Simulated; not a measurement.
# Ir4P12, r2SCAN: a self-consistent calculation at fixed positions

Program: an electronic-structure code (development build), plane waves with its own PAW datasets. The cell is a known structure type with other elements put in, at an estimated volume. It was generated, and needn't be a real material.

## Input

Lengths are in Å, energies in eV and positions fractional. Keys for the starting density, mixing and convergence are left out.

```yaml
crystal:
  lattice:
    - [-3.983608, 3.983608, 3.983608]
    - [3.983608, -3.983608, 3.983608]
    - [3.983608, 3.983608, -3.983608]
  atoms:
    - { symbol: Ir, position: [0.5, 0.5, 0.5] }
    - { symbol: Ir, position: [0.0, 0.0, 0.5] }
    - { symbol: Ir, position: [0.5, 0.0, 0.0] }
    - { symbol: Ir, position: [0.0, 0.5, 0.0] }
    - { symbol: P, position: [0.4931, 0.1454, 0.3477] }
    - { symbol: P, position: [0.7977, 0.1454, 0.6523] }
    - { symbol: P, position: [0.5069, 0.8546, 0.6523] }
    - { symbol: P, position: [0.2023, 0.8546, 0.3477] }
    - { symbol: P, position: [0.3477, 0.4931, 0.1454] }
    - { symbol: P, position: [0.6523, 0.7977, 0.1454] }
    - { symbol: P, position: [0.6523, 0.5069, 0.8546] }
    - { symbol: P, position: [0.3477, 0.2023, 0.8546] }
    - { symbol: P, position: [0.1454, 0.3477, 0.4931] }
    - { symbol: P, position: [0.1454, 0.6523, 0.7977] }
    - { symbol: P, position: [0.8546, 0.6523, 0.5069] }
    - { symbol: P, position: [0.8546, 0.3477, 0.2023] }
kpoints:
  mp_grid: { grid: [3, 3, 3], shift: [0.5, 0.5, 0.5] }
magnetization:
  spin_polarized: false
scf:
  occupations: { method: cold, width: 0.0153 }
  lower_state_search: "off"
hamiltonian:
  pseudopotentials: { kind: paw }
  xc: r2scan
basis:
  ecutwfc: 500
```

## Result

- Free energy: -56915.9194 eV per cell, -3557.2450 eV per atom (its zero depends on the PAW datasets)
- Energy extrapolated to zero smearing: -56915.9194 eV per cell
- Valence electrons: 128
- k-points at the start of the run: 4
- Spin: not polarised

Electrons near each atom are the smooth valence density's integral over a sphere (radii in Å: Ir 1.40, P 1.39). The spheres may overlap, only waves up to 11 Å⁻¹ are summed, and the values aren't ionic charges.

| Atom | Electrons |
|---|---|
| Ir 1 | 16.78 |
| Ir 2 | 16.78 |
| Ir 3 | 16.78 |
| Ir 4 | 16.78 |
| P 5 | 5.00 |
| P 6 | 5.00 |
| P 7 | 5.00 |
| P 8 | 5.00 |
| P 9 | 5.00 |
| P 10 | 5.00 |
| P 11 | 5.00 |
| P 12 | 5.00 |
| P 13 | 5.00 |
| P 14 | 5.00 |
| P 15 | 5.00 |
| P 16 | 5.00 |

Long-wave Fourier components of the smooth valence density, as its integral over the cell times exp(-iG·r), in electrons:

| h k l | d, Å | Re | Im |
|---|---|---|---|
| 0 0 1 | 5.634 | -4.68 | 0.00 |
| 0 1 0 | 5.634 | -4.68 | 0.00 |
| 0 1 -1 | 5.634 | -4.68 | 0.00 |
| 1 0 0 | 5.634 | -4.68 | 0.00 |
| 1 0 -1 | 5.634 | -4.68 | 0.00 |
| 1 -1 0 | 5.634 | -4.68 | 0.00 |
| 1 1 -1 | 3.984 | -45.3 | 0.00 |
| 1 -1 1 | 3.984 | -45.3 | 0.00 |
| 1 -1 -1 | 3.984 | -45.3 | 0.00 |
| 0 2 -1 | 3.253 | -3.43 | 0.00 |
| 1 1 0 | 3.253 | -3.43 | 0.00 |
| 1 1 -2 | 3.253 | -3.43 | 0.00 |
| 0 1 1 | 3.253 | -3.43 | 0.00 |
| 0 1 -2 | 3.253 | -3.43 | 0.00 |

This state isn't known to be the ground state.
